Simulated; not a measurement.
# O6Ni2In2, PBE +U: a self-consistent calculation at fixed positions

Program: an electronic-structure code (development build), plane waves with its own PAW datasets. The cell is a known structure type with other elements put in, at an estimated volume. It was generated, and needn't be a real material.

## Input

Lengths are in Å, energies in eV and positions fractional. Keys for the starting density, mixing and convergence are left out.

```yaml
crystal:
  lattice:
    - [1.595909, 2.764191, 0.0]
    - [-1.595909, 2.764191, 0.0]
    - [0.0, 0.0, 11.60915]
  atoms:
    - { symbol: O, position: [0.3333, 0.3334, 0.0861] }
    - { symbol: O, position: [0.6666, 0.6667, 0.5861] }
    - { symbol: O, position: [0.3333, 0.3334, 0.4139] }
    - { symbol: O, position: [0.6667, 0.6667, 0.9139] }
    - { symbol: O, position: [0.0, 0.0, 0.25] }
    - { symbol: O, position: [0.0, 0.0, 0.75] }
    - { symbol: Ni, position: [0.3333, 0.3334, 0.25], spin: 2.0 }
    - { symbol: Ni, position: [0.6666, 0.6667, 0.75], spin: 2.0 }
    - { symbol: In, position: [0.0, 0.0, 0.0] }
    - { symbol: In, position: [0.0, 0.0, 0.5] }
kpoints:
  mp_grid: { grid: [6, 6, 2], shift: [0.0, 0.0, 0.0] }
magnetization:
  spin_polarized: true
scf:
  occupations: { method: gaussian, width: 0.0646 }
hamiltonian:
  pseudopotentials: { kind: paw }
  xc: pbe
  hubbard:
    sites: [{ species: Ni, l: d, u_eff: 6.91 }]
    projectors: all-electron-ortho-atomic
basis:
  ecutwfc: 420
```

## Result

- Free energy: -26268.6890 eV per cell, -2626.8689 eV per atom (its zero depends on the PAW datasets)
- Energy extrapolated to zero smearing: -26268.6873 eV per cell
- Valence electrons: 98
- k-points at the start of the run: 40
- Spin: collinear
- Total spin moment of the cell: about 2.3 μB

Electrons near each atom are the smooth valence density's integral over a sphere (radii in Å: O 0.95, Ni 1.38, In 1.40). The spheres may overlap, only waves up to 11 Å⁻¹ are summed, and the values aren't ionic charges. The spin moments are the program's own, from other spheres that don't overlap.

| Atom | Electrons | Spin moment, μB |
|---|---|---|
| O 1 | 5.79 | -0.10 |
| O 2 | 5.79 | -0.10 |
| O 3 | 5.79 | -0.10 |
| O 4 | 5.79 | -0.10 |
| O 5 | 5.77 | -0.09 |
| O 6 | 5.77 | -0.09 |
| Ni 7 | 18.73 | 1.33 |
| Ni 8 | 18.73 | 1.33 |
| In 9 | 11.95 | 0.00 |
| In 10 | 11.96 | 0.00 |

Long-wave Fourier components of the smooth valence density, as its integral over the cell times exp(-iG·r), in electrons:

| h k l | d, Å | Re | Im |
|---|---|---|---|
| 0 0 2 | 5.805 | -11.7 | 0.00 |
| 0 0 4 | 2.902 | 39.8 | 0.00 |
| 0 1 0 | 2.764 | 1.27 | 0.01 |
| 1 0 0 | 2.764 | 1.28 | -0.01 |
| 1 1 0 | 2.764 | 1.21 | 0.00 |
| 0 1 1 | 2.689 | -29.4 | 0.01 |
| 0 1 -1 | 2.689 | 29.4 | -0.01 |
| 1 0 1 | 2.689 | -29.4 | -0.01 |
| 1 0 -1 | 2.689 | 29.4 | 0.01 |
| 1 1 1 | 2.689 | 29.4 | 0.00 |
| 1 1 -1 | 2.689 | -29.4 | 0.00 |
| 0 1 2 | 2.496 | 13.3 | 0.00 |
| 0 1 -2 | 2.496 | 13.3 | 0.00 |
| 1 0 2 | 2.496 | 13.3 | 0.01 |

This state isn't known to be the ground state.
